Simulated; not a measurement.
# CoLiCs2Br6, PBE +U: a self-consistent calculation at fixed positions

Program: an electronic-structure code (development build), plane waves with its own PAW datasets. The cell is a known structure type with other elements put in, at an estimated volume. It was generated, and needn't be a real material.

## Input

Lengths are in Å, energies in eV and positions fractional. Keys for the starting density, mixing and convergence are left out.

```yaml
crystal:
  lattice:
    - [0.0, 5.11156523, 5.11156523]
    - [5.11156523, 0.0, 5.11156523]
    - [5.11156523, 5.11156523, 0.0]
  atoms:
    - { symbol: Co, position: [0.0, 0.0, 0.0], spin: 4.0 }
    - { symbol: Li, position: [0.5, 0.5, 0.5] }
    - { symbol: Cs, position: [0.25, 0.25, 0.25] }
    - { symbol: Cs, position: [0.75, 0.75, 0.75] }
    - { symbol: Br, position: [0.756281578, 0.243718422, 0.243718422] }
    - { symbol: Br, position: [0.243718422, 0.756281578, 0.756281578] }
    - { symbol: Br, position: [0.243718422, 0.756281578, 0.243718422] }
    - { symbol: Br, position: [0.756281578, 0.243718422, 0.756281578] }
    - { symbol: Br, position: [0.243718422, 0.243718422, 0.756281578] }
    - { symbol: Br, position: [0.756281578, 0.756281578, 0.243718422] }
kpoints:
  mp_grid: { grid: [3, 3, 3], shift: [0.0, 0.0, 0.0] }
magnetization:
  spin_polarized: true
scf:
  occupations: { method: fermi_dirac, width: 0.0337 }
hamiltonian:
  pseudopotentials: { kind: paw }
  xc: pbe
  hubbard:
    projectors: all-electron-ortho-atomic
    sites: [{ species: Co, l: d, u_eff: 1.92 }]
basis:
  ecutwfc: 420
```

## Result

- Free energy: -33381.3848 eV per cell, -3338.1385 eV per atom (its zero depends on the PAW datasets)
- Energy extrapolated to zero smearing: -33381.3735 eV per cell
- Valence electrons: 80
- k-points at the start of the run: 14 (the crystal's symmetry wasn't imposed)
- Spin: collinear
- Total spin moment of the cell: about 2.0 μB

Electrons near each atom are the smooth valence density's integral over a sphere (radii in Å: Co 1.39, Li 1.40, Cs 1.40, Br 1.40). The spheres may overlap, only waves up to 11 Å⁻¹ are summed, and the values aren't ionic charges. The spin moments are the program's own, from other spheres that don't overlap.

| Atom | Electrons | Spin moment, μB |
|---|---|---|
| Co 1 | 16.32 | 2.16 |
| Li 2 | 2.70 | 0.02 |
| Cs 3 | 6.72 | 0.00 |
| Cs 4 | 6.72 | 0.00 |
| Br 5 | 6.12 | -0.03 |
| Br 6 | 6.12 | -0.03 |
| Br 7 | 6.12 | -0.03 |
| Br 8 | 6.12 | -0.03 |
| Br 9 | 6.12 | -0.03 |
| Br 10 | 6.12 | -0.03 |

Eigenvalues of the Hubbard occupation matrices (spin up; spin down):

- Co 1 3d: 0.91 0.91 1.00 1.00 1.00; 0.10 0.28 0.28 0.99 0.99

Long-wave Fourier components of the smooth valence density, as its integral over the cell times exp(-iG·r), in electrons:

| h k l | d, Å | Re | Im |
|---|---|---|---|
| 0 0 1 | 5.902 | 14.3 | 0.00 |
| 0 1 0 | 5.902 | 14.3 | 0.00 |
| 1 0 0 | 5.902 | 14.3 | 0.00 |
| 1 1 1 | 5.902 | 14.3 | 0.00 |
| 0 1 1 | 5.112 | 15.8 | 0.00 |
| 1 0 1 | 5.112 | 15.8 | 0.00 |
| 1 1 0 | 5.112 | 15.8 | 0.00 |
| 0 1 -1 | 3.614 | 16.0 | 0.00 |
| 1 0 -1 | 3.614 | 16.0 | 0.00 |
| 1 1 2 | 3.614 | 16.0 | 0.00 |
| 1 2 1 | 3.614 | 15.9 | 0.00 |
| 1 -1 0 | 3.614 | 15.9 | 0.00 |
| 2 1 1 | 3.614 | 15.9 | 0.00 |
| 0 1 2 | 3.082 | 10.6 | 0.00 |

This state isn't known to be the ground state.
